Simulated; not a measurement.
# CuCa7F16, PBE: a self-consistent calculation at fixed positions

Program: an electronic-structure code (development build), plane waves with its own PAW datasets. The cell is a crystal's, with a point defect. It was generated, and needn't be a real material.

## Input

Lengths are in Å, energies in eV and positions fractional. Keys for the starting density, mixing and convergence are left out.

```yaml
crystal:
  lattice:
    - [0.0, 5.52688352, 5.52688352]
    - [5.52688352, 0.0, 5.52688352]
    - [5.52688352, 5.52688352, 0.0]
  atoms:
    - { symbol: Cu, position: [0.0, 0.0, 0.0], spin: 1.0 }
    - { symbol: Ca, position: [0.0, 0.0, 0.5] }
    - { symbol: Ca, position: [0.0, 0.5, 0.0] }
    - { symbol: Ca, position: [0.0, 0.5, 0.5] }
    - { symbol: Ca, position: [0.5, 0.0, 0.0] }
    - { symbol: Ca, position: [0.5, 0.0, 0.5] }
    - { symbol: Ca, position: [0.5, 0.5, 0.0] }
    - { symbol: Ca, position: [0.5, 0.5, 0.5] }
    - { symbol: F, position: [0.125, 0.125, 0.125] }
    - { symbol: F, position: [0.125, 0.125, 0.625] }
    - { symbol: F, position: [0.125, 0.625, 0.125] }
    - { symbol: F, position: [0.125, 0.625, 0.625] }
    - { symbol: F, position: [0.625, 0.125, 0.125] }
    - { symbol: F, position: [0.625, 0.125, 0.625] }
    - { symbol: F, position: [0.625, 0.625, 0.125] }
    - { symbol: F, position: [0.625, 0.625, 0.625] }
    - { symbol: F, position: [0.375, 0.375, 0.375] }
    - { symbol: F, position: [0.375, 0.375, 0.875] }
    - { symbol: F, position: [0.375, 0.875, 0.375] }
    - { symbol: F, position: [0.375, 0.875, 0.875] }
    - { symbol: F, position: [0.875, 0.375, 0.375] }
    - { symbol: F, position: [0.875, 0.375, 0.875] }
    - { symbol: F, position: [0.875, 0.875, 0.375] }
    - { symbol: F, position: [0.875, 0.875, 0.875] }
kpoints:
  mp_grid: { grid: [3, 3, 3], shift: [0.0, 0.0, 0.0] }
magnetization:
  spin_polarized: true
scf:
  occupations: { method: fermi_dirac }
hamiltonian:
  pseudopotentials: { kind: paw }
  xc: pbe
basis:
  ecutwfc: 420
```

## Result

- Free energy: -32318.1470 eV per cell, -1346.5895 eV per atom (its zero depends on the PAW datasets)
- Energy extrapolated to zero smearing: -32318.0500 eV per cell
- Valence electrons: 201
- k-points at the start of the run: 4
- Spin: collinear

Electrons near each atom are the smooth valence density's integral over a sphere (radii in Å: Cu 1.40, Ca 1.40, F 0.96). The spheres may overlap, only waves up to 11 Å⁻¹ are summed, and the values aren't ionic charges. The spin moments are the program's own, from other spheres that don't overlap.

| Atom | Electrons | Spin moment, μB |
|---|---|---|
| Cu 1 | 17.65 | 0.69 |
| Ca 2 | 8.46 | 0.00 |
| Ca 3 | 8.46 | 0.00 |
| Ca 4 | 8.46 | 0.00 |
| Ca 5 | 8.46 | 0.00 |
| Ca 6 | 8.46 | 0.00 |
| Ca 7 | 8.46 | 0.00 |
| Ca 8 | 8.45 | 0.00 |
| F 9 | 6.70 | 0.04 |
| F 10 | 6.70 | 0.04 |
| F 11 | 6.70 | 0.04 |
| F 12 | 6.73 | 0.00 |
| F 13 | 6.70 | 0.04 |
| F 14 | 6.73 | 0.00 |
| F 15 | 6.73 | 0.00 |
| F 16 | 6.73 | 0.00 |
| F 17 | 6.73 | 0.00 |
| F 18 | 6.73 | 0.00 |
| F 19 | 6.73 | 0.00 |
| F 20 | 6.70 | 0.04 |
| F 21 | 6.73 | 0.00 |
| F 22 | 6.70 | 0.04 |
| F 23 | 6.70 | 0.04 |
| F 24 | 6.70 | 0.04 |

Long-wave Fourier components of the smooth valence density, as its integral over the cell times exp(-iG·r), in electrons:

| h k l | d, Å | Re | Im |
|---|---|---|---|
| 0 0 1 | 6.382 | 9.12 | 0.00 |
| 0 1 0 | 6.382 | 9.12 | 0.00 |
| 1 0 0 | 6.382 | 9.12 | 0.00 |
| 1 1 1 | 6.382 | 9.12 | 0.00 |
| 0 1 1 | 5.527 | 9.15 | 0.00 |
| 1 0 1 | 5.527 | 9.15 | 0.00 |
| 1 1 0 | 5.527 | 9.15 | 0.00 |
| 1 2 1 | 3.908 | 8.97 | 0.00 |
| 2 1 1 | 3.908 | 8.97 | 0.00 |
| 0 1 -1 | 3.908 | 8.97 | 0.00 |
| 1 0 -1 | 3.908 | 8.97 | 0.00 |
| 1 1 2 | 3.908 | 8.97 | 0.00 |
| 1 -1 0 | 3.908 | 8.97 | 0.00 |
| 1 1 -1 | 3.333 | 8.90 | 0.00 |

This state isn't known to be the ground state.
